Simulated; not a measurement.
# LiMgC2O6, a composed functional: a self-consistent calculation at fixed positions

Program: an electronic-structure code (development build), plane waves with its own PAW datasets. The cell is a known structure type with other elements put in, at an estimated volume. It was generated, and needn't be a real material.

## Input

Lengths are in Å, energies in eV and positions fractional. Keys for the starting density, mixing and convergence are left out.

```yaml
crystal:
  lattice:
    - [2.275338, 3.940997, 0.0]
    - [-2.275338, 3.940997, 0.0]
    - [0.0, -2.627332, 4.966657]
  atoms:
    - { symbol: Li, position: [0.0, 0.0, 0.0] }
    - { symbol: Mg, position: [0.5, 0.5, 0.5] }
    - { symbol: C, position: [0.2435, 0.2435, 0.7305] }
    - { symbol: C, position: [0.7565, 0.7565, 0.2695] }
    - { symbol: O, position: [0.7618, 0.7662, 0.8367] }
    - { symbol: O, position: [0.3087, 0.7618, 0.8367] }
    - { symbol: O, position: [0.7662, 0.3087, 0.8367] }
    - { symbol: O, position: [0.2382, 0.2338, 0.1633] }
    - { symbol: O, position: [0.6913, 0.2382, 0.1633] }
    - { symbol: O, position: [0.2338, 0.6913, 0.1633] }
kpoints:
  mp_grid: { grid: [3, 3, 2], shift: [0, 0, 0] }
magnetization:
  spin_polarized: false
scf:
  occupations: { method: fermi_dirac }
hamiltonian:
  pseudopotentials: { kind: paw }
  xc:
    exchange: pbe
    correlation: pbe
    exx: { coeff: 0.238, omega: 0.28 }
basis:
  ecutwfc: 420
```

## Result

The hybrid ran on the mesh above. Its free energy and density were then corrected to a 5×5×4 mesh, by adding the change that a PBE run showed between the two meshes.

- Free energy: -5996.3427 eV per cell, -599.6343 eV per atom (its zero depends on the PAW datasets)
- Valence electrons: 57
- k-points at the start of the run: 10
- Spin: not polarised

Electrons near each atom are the smooth valence density's integral over a sphere (radii in Å: Li 1.40, Mg 1.40, C 1.06, O 0.95). The spheres may overlap, only waves up to 11 Å⁻¹ are summed, and the values aren't ionic charges.

| Atom | Electrons |
|---|---|
| Li 1 | 9.20 |
| Mg 2 | 9.80 |
| C 3 | 2.75 |
| C 4 | 2.75 |
| O 5 | 5.42 |
| O 6 | 5.42 |
| O 7 | 5.42 |
| O 8 | 5.42 |
| O 9 | 5.42 |
| O 10 | 5.42 |

Long-wave Fourier components of the smooth valence density, as its integral over the cell times exp(-iG·r), in electrons:

| h k l | d, Å | Re | Im |
|---|---|---|---|
| 0 0 1 | 4.967 | 9.87 | 0.00 |
| 0 1 0 | 3.810 | -7.16 | 0.00 |
| 1 0 0 | 3.810 | -7.16 | 0.00 |
| 1 1 -1 | 3.810 | -7.15 | 0.00 |
| 0 1 -1 | 3.484 | 12.8 | 0.00 |
| 1 0 -1 | 3.484 | 12.8 | 0.00 |
| 1 1 0 | 3.484 | 12.8 | 0.00 |
| 0 1 1 | 2.707 | 3.97 | 0.00 |
| 1 0 1 | 2.707 | 3.98 | 0.00 |
| 1 1 -2 | 2.707 | 3.99 | 0.00 |
| 0 0 2 | 2.483 | -5.29 | 0.00 |
| 1 1 1 | 2.377 | 3.39 | 0.00 |
| 0 1 -2 | 2.377 | 3.41 | 0.00 |
| 1 0 -2 | 2.377 | 3.41 | 0.00 |

This state isn't known to be the ground state.
